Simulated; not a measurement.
# NC2H6F, PBE0: a self-consistent calculation at fixed positions

Program: an electronic-structure code (development build), plane waves with its own PAW datasets. The system is an isolated atom, molecule or cluster in a periodic box.

## Input

Lengths are in Å, energies in eV and positions fractional. Keys for the starting density, mixing and convergence are left out.

```yaml
crystal:
  lattice:
    - [12.629712, 0.0, 0.0]
    - [0.0, 12.466439, 0.0]
    - [0.0, 0.0, 13.157645]
  atoms:
    - { symbol: "N", position: [0.545509993, 0.543013966, 0.492745415] }
    - { symbol: C, position: [0.442994025, 0.500953844, 0.430833664] }
    - { symbol: C, position: [0.543509225, 0.50332211, 0.59436444] }
    - { symbol: H, position: [0.53903826, 0.61318427, 0.484698654] }
    - { symbol: H, position: [0.427276305, 0.529205579, 0.366495271] }
    - { symbol: F, position: [0.44335799, 0.38681573, 0.432494351] }
    - { symbol: H, position: [0.381815082, 0.512847213, 0.480109269] }
    - { symbol: H, position: [0.618184918, 0.528130394, 0.633504729] }
    - { symbol: H, position: [0.479824025, 0.531352827, 0.629740703] }
    - { symbol: H, position: [0.537852153, 0.417730249, 0.59952072] }
kpoints:
  mp_grid: { grid: [1, 1, 1], shift: [0, 0, 0] }
magnetization:
  spin_polarized: false
scf:
  occupations: { method: methfessel_paxton, width: 0.0901 }
hamiltonian:
  pseudopotentials: { kind: paw }
  xc: pbe0
basis:
  ecutwfc: 420
```

## Result

- Free energy: -1788.2077 eV per cell, -178.8208 eV per atom (its zero depends on the PAW datasets)
- Valence electrons: 26
- k-points at the start of the run: 1
- Spin: not polarised

Electrons near each atom are the smooth valence density's integral over a sphere (radii in Å: N 1.02, C 1.06, H 0.66, F 0.96). The spheres may overlap, only waves up to 11 Å⁻¹ are summed, and the values aren't ionic charges.

| Atom | Electrons |
|---|---|
| N 1 | 5.53 |
| C 2 | 4.82 |
| C 3 | 4.89 |
| H 4 | 1.27 |
| H 5 | 1.10 |
| F 6 | 6.81 |
| H 7 | 1.00 |
| H 8 | 0.85 |
| H 9 | 1.03 |
| H 10 | 0.91 |

Long-wave Fourier components of the smooth valence density, as its integral over the cell times exp(-iG·r), in electrons:

| h k l | d, Å | Re | Im |
|---|---|---|---|
| 0 0 1 | 13.158 | -22.7 | -1.52 |
| 1 0 0 | 12.630 | -23.7 | -1.32 |
| 0 1 0 | 12.466 | -23.1 | -2.51 |
| 1 0 1 | 9.111 | 17.8 | 2.61 |
| 1 0 -1 | 9.111 | 23.5 | -0.14 |
| 0 1 1 | 9.050 | 18.4 | 3.03 |
| 0 1 -1 | 9.050 | 21.7 | 1.32 |
| 1 1 0 | 8.872 | 19.0 | 3.17 |
| 1 -1 0 | 8.872 | 22.9 | -1.50 |
| 1 1 1 | 7.356 | -12.4 | -2.98 |
| 1 1 -1 | 7.356 | -20.5 | -2.66 |
| 1 -1 1 | 7.356 | -19.1 | -0.16 |
| 1 -1 -1 | 7.356 | -21.1 | 2.59 |
| 0 0 2 | 6.579 | 14.5 | 3.53 |

This state isn't known to be the ground state.
